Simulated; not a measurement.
# Ba2CoBrO2, a composed functional: a self-consistent calculation at fixed positions

Program: an electronic-structure code (development build), plane waves with its own PAW datasets. The cell is a known structure type with other elements put in, at an estimated volume. It was generated, and needn't be a real material.

## Input

Lengths are in Å, energies in eV and positions fractional. Keys for the starting density, mixing and convergence are left out.

```yaml
crystal:
  lattice:
    - [4.30614266, 0.0, 0.0]
    - [-2.15307083, 3.72923397, 0.0]
    - [-2.15307083, 1.24307833, 9.86324887]
  atoms:
    - { symbol: Ba, position: [0.7475, 0.2525, 0.2425] }
    - { symbol: Ba, position: [0.2525, 0.7475, 0.7575] }
    - { symbol: Co, position: [0.5, 0.5, 0.5] }
    - { symbol: Br, position: [0.0, 0.0, 0.0] }
    - { symbol: O, position: [0.439, 0.561, 0.317] }
    - { symbol: O, position: [0.561, 0.439, 0.683] }
kpoints:
  mp_grid: { grid: [5, 5, 2], shift: [0.0, 0.0, 0.0] }
magnetization:
  spin_polarized: false
scf:
  occupations: { method: fermi_dirac, width: 0.1288 }
  lower_state_search: "off"
hamiltonian:
  pseudopotentials: { kind: paw }
  xc: { exchange: { pbe: 0.57, rpbe: 0.43 }, correlation: lda }
basis:
  ecutwfc: 420
```

## Result

- Free energy: -21178.1279 eV per cell, -3529.6880 eV per atom (its zero depends on the PAW datasets)
- Energy extrapolated to zero smearing: -21177.9018 eV per cell
- Valence electrons: 56
- k-points at the start of the run: 18
- Spin: not polarised

Electrons near each atom are the smooth valence density's integral over a sphere (radii in Å: Ba 1.40, Co 1.39, Br 1.40, O 0.95). The spheres may overlap, only waves up to 11 Å⁻¹ are summed, and the values aren't ionic charges.

| Atom | Electrons |
|---|---|
| Ba 1 | 7.40 |
| Ba 2 | 7.40 |
| Co 3 | 17.07 |
| Br 4 | 6.17 |
| O 5 | 5.69 |
| O 6 | 5.69 |

Long-wave Fourier components of the smooth valence density, as its integral over the cell times exp(-iG·r), in electrons:

| h k l | d, Å | Re | Im |
|---|---|---|---|
| 0 0 1 | 9.863 | -14.0 | 0.00 |
| 0 0 2 | 4.932 | 0.13 | 0.00 |
| 1 -1 -1 | 3.700 | -19.4 | 0.00 |
| 1 0 0 | 3.700 | -19.4 | 0.00 |
| 0 1 0 | 3.700 | -19.4 | 0.00 |
| 1 -1 0 | 3.616 | 15.5 | 0.00 |
| 1 0 -1 | 3.616 | 15.5 | 0.00 |
| 0 1 1 | 3.616 | 15.5 | 0.00 |
| 1 0 1 | 3.330 | 25.3 | 0.00 |
| 1 -1 -2 | 3.330 | 25.3 | 0.00 |
| 0 1 -1 | 3.330 | 25.3 | 0.00 |
| 0 0 3 | 3.288 | -1.83 | 0.00 |
| 1 -1 1 | 3.155 | -6.98 | 0.00 |
| 1 0 -2 | 3.155 | -6.98 | 0.00 |

This state isn't known to be the ground state.
